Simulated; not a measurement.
# Si2CaCo2, HSE06: a self-consistent calculation at fixed positions

Program: an electronic-structure code (development build), plane waves with its own PAW datasets. The cell is a known structure type with other elements put in, at an estimated volume. It was generated, and needn't be a real material.

## Input

Lengths are in Å, energies in eV and positions fractional. Keys for the starting density, mixing and convergence are left out.

```yaml
crystal:
  lattice:
    - [0.0, 4.028353, 0.0]
    - [4.028353, 0.0, 0.0]
    - [2.014176, 2.014176, -4.985585]
  atoms:
    - { symbol: Si, position: [0.384, 0.384, 0.232] }
    - { symbol: Si, position: [0.616, 0.616, 0.768] }
    - { symbol: Ca, position: [0.0, 0.0, 0.0] }
    - { symbol: Co, position: [0.75, 0.25, 0.5], spin: 3.0 }
    - { symbol: Co, position: [0.25, 0.75, 0.5], spin: -3.0 }
kpoints:
  mp_grid: { grid: [5, 5, 4], shift: [0, 0, 0] }
magnetization:
  spin_polarized: true
scf:
  occupations: { method: fermi_dirac }
hamiltonian:
  pseudopotentials: { kind: paw }
  xc: hse06
basis:
  ecutwfc: 420
```

## Result

- Free energy: -13340.6004 eV per cell, -2668.1201 eV per atom (its zero depends on the PAW datasets)
- Energy extrapolated to zero smearing: -13340.5812 eV per cell
- Valence electrons: 52
- k-points at the start of the run: 33
- Spin: collinear
- Total spin moment of the cell: about 0.0 μB

Electrons near each atom are the smooth valence density's integral over a sphere (radii in Å: Si 1.40, Ca 1.40, Co 1.39). The spheres may overlap, only waves up to 11 Å⁻¹ are summed, and the values aren't ionic charges. The spin moments are the program's own, from other spheres that don't overlap.

| Atom | Electrons | Spin moment, μB |
|---|---|---|
| Si 1 | 3.63 | 0.00 |
| Si 2 | 3.63 | 0.00 |
| Ca 3 | 8.50 | 0.00 |
| Co 4 | 16.57 | 1.84 |
| Co 5 | 16.57 | -1.84 |

Long-wave Fourier components of the smooth valence density, as its integral over the cell times exp(-iG·r), in electrons:

| h k l | d, Å | Re | Im |
|---|---|---|---|
| 0 0 1 | 4.986 | -21.8 | 0.00 |
| 0 1 0 | 3.735 | 3.98 | 0.00 |
| 0 1 1 | 3.735 | 3.98 | 0.00 |
| 1 0 0 | 3.735 | 3.98 | 0.00 |
| 1 0 1 | 3.735 | 3.98 | 0.00 |
| 1 -1 0 | 2.849 | -17.3 | 0.00 |
| 1 1 1 | 2.849 | -17.3 | 0.00 |
| 0 1 2 | 2.564 | 5.51 | 0.00 |
| 0 1 -1 | 2.564 | 5.50 | 0.00 |
| 1 0 2 | 2.564 | 5.51 | 0.00 |
| 1 0 -1 | 2.564 | 5.50 | 0.00 |
| 0 0 2 | 2.493 | 26.2 | 0.00 |
| 1 1 0 | 2.473 | 27.2 | 0.00 |
| 1 1 2 | 2.473 | 27.2 | 0.00 |

This state isn't known to be the ground state.
